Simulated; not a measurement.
# Na6Mo2O6N2, a composed functional: a self-consistent calculation at fixed positions

Program: an electronic-structure code (development build), plane waves with its own PAW datasets. The cell is strained, with displaced atoms. It was generated, and needn't be a real material.

## Input

Lengths are in Å, energies in eV and positions fractional. Keys for the starting density, mixing and convergence are left out.

```yaml
crystal:
  lattice:
    - [7.08632, 0.026279, 0.012129]
    - [0.022665, 6.112429, -0.010395]
    - [0.009438, -0.009379, 5.465688]
  atoms:
    - { symbol: Na, position: [0.246258, 0.323917, 0.982621] }
    - { symbol: Na, position: [0.257091, 0.674139, 0.482405] }
    - { symbol: Na, position: [0.756845, 0.325892, 0.988851] }
    - { symbol: Na, position: [0.741313, 0.677452, 0.484125] }
    - { symbol: Mo, position: [0.999298, 0.819187, 0.999301] }
    - { symbol: Mo, position: [0.493736, 0.166956, 0.500122] }
    - { symbol: O, position: [0.200111, 0.681826, 0.891086] }
    - { symbol: O, position: [0.293526, 0.310175, 0.398258] }
    - { symbol: O, position: [0.798583, 0.691141, 0.894421] }
    - { symbol: O, position: [0.701921, 0.304789, 0.398504] }
    - { symbol: Na, position: [0.507387, 0.839228, 0.977303] }
    - { symbol: Na, position: [0.001862, 0.166673, 0.474516] }
    - { symbol: "N", position: [0.504113, 0.16982, 0.819371] }
    - { symbol: "N", position: [0.996296, 0.827694, 0.320151] }
    - { symbol: O, position: [0.001511, 0.102804, 0.900924] }
    - { symbol: O, position: [0.50055, 0.892513, 0.396382] }
kpoints:
  mp_grid: { grid: [3, 3, 4], shift: [0.0, 0.0, 0.0] }
magnetization:
  spin_polarized: false
scf:
  occupations: { method: tetrahedron }
  lower_state_search: "off"
hamiltonian:
  pseudopotentials: { kind: paw }
  xc:
    exchange: { pbe: { weight: 1.0, kappa: 1.079, mu: 0.2758 } }
    correlation: pbesol
basis:
  ecutwfc: 420
```

## Result

- Free energy: -23226.6707 eV per cell, -1451.6669 eV per atom (its zero depends on the PAW datasets)
- Valence electrons: 128
- k-points at the start of the run: 19
- Spin: not polarised

Electrons near each atom are the smooth valence density's integral over a sphere (radii in Å: Na 1.40, Mo 1.40, O 0.95, N 1.02). The spheres may overlap, only waves up to 11 Å⁻¹ are summed, and the values aren't ionic charges.

| Atom | Electrons |
|---|---|
| Na 1 | 8.53 |
| Na 2 | 8.52 |
| Na 3 | 8.51 |
| Na 4 | 8.53 |
| Mo 5 | 14.65 |
| Mo 6 | 14.58 |
| O 7 | 5.82 |
| O 8 | 5.82 |
| O 9 | 5.85 |
| O 10 | 5.78 |
| Na 11 | 8.47 |
| Na 12 | 8.46 |
| N 13 | 5.06 |
| N 14 | 5.04 |
| O 15 | 5.76 |
| O 16 | 5.82 |

Long-wave Fourier components of the smooth valence density, as its integral over the cell times exp(-iG·r), in electrons:

| h k l | d, Å | Re | Im |
|---|---|---|---|
| 1 0 0 | 7.086 | 0.02 | 0.03 |
| 0 1 0 | 6.112 | 9.62 | 0.31 |
| 0 0 1 | 5.466 | -0.14 | -0.13 |
| 1 1 0 | 4.645 | -2.09 | 12.0 |
| 1 -1 0 | 4.612 | -0.05 | -10.8 |
| 1 0 1 | 4.335 | 16.4 | 1.04 |
| 1 0 -1 | 4.321 | 15.9 | 0.80 |
| 0 1 -1 | 4.081 | -0.07 | 10.5 |
| 0 1 1 | 4.067 | -1.11 | 10.1 |
| 2 0 0 | 3.543 | 4.67 | -0.40 |
| 1 1 -1 | 3.540 | 3.87 | 2.41 |
| 1 1 1 | 3.539 | 2.58 | -0.54 |
| 1 -1 1 | 3.533 | 3.55 | -1.62 |
| 1 -1 -1 | 3.516 | 2.92 | 0.49 |

This state isn't known to be the ground state.
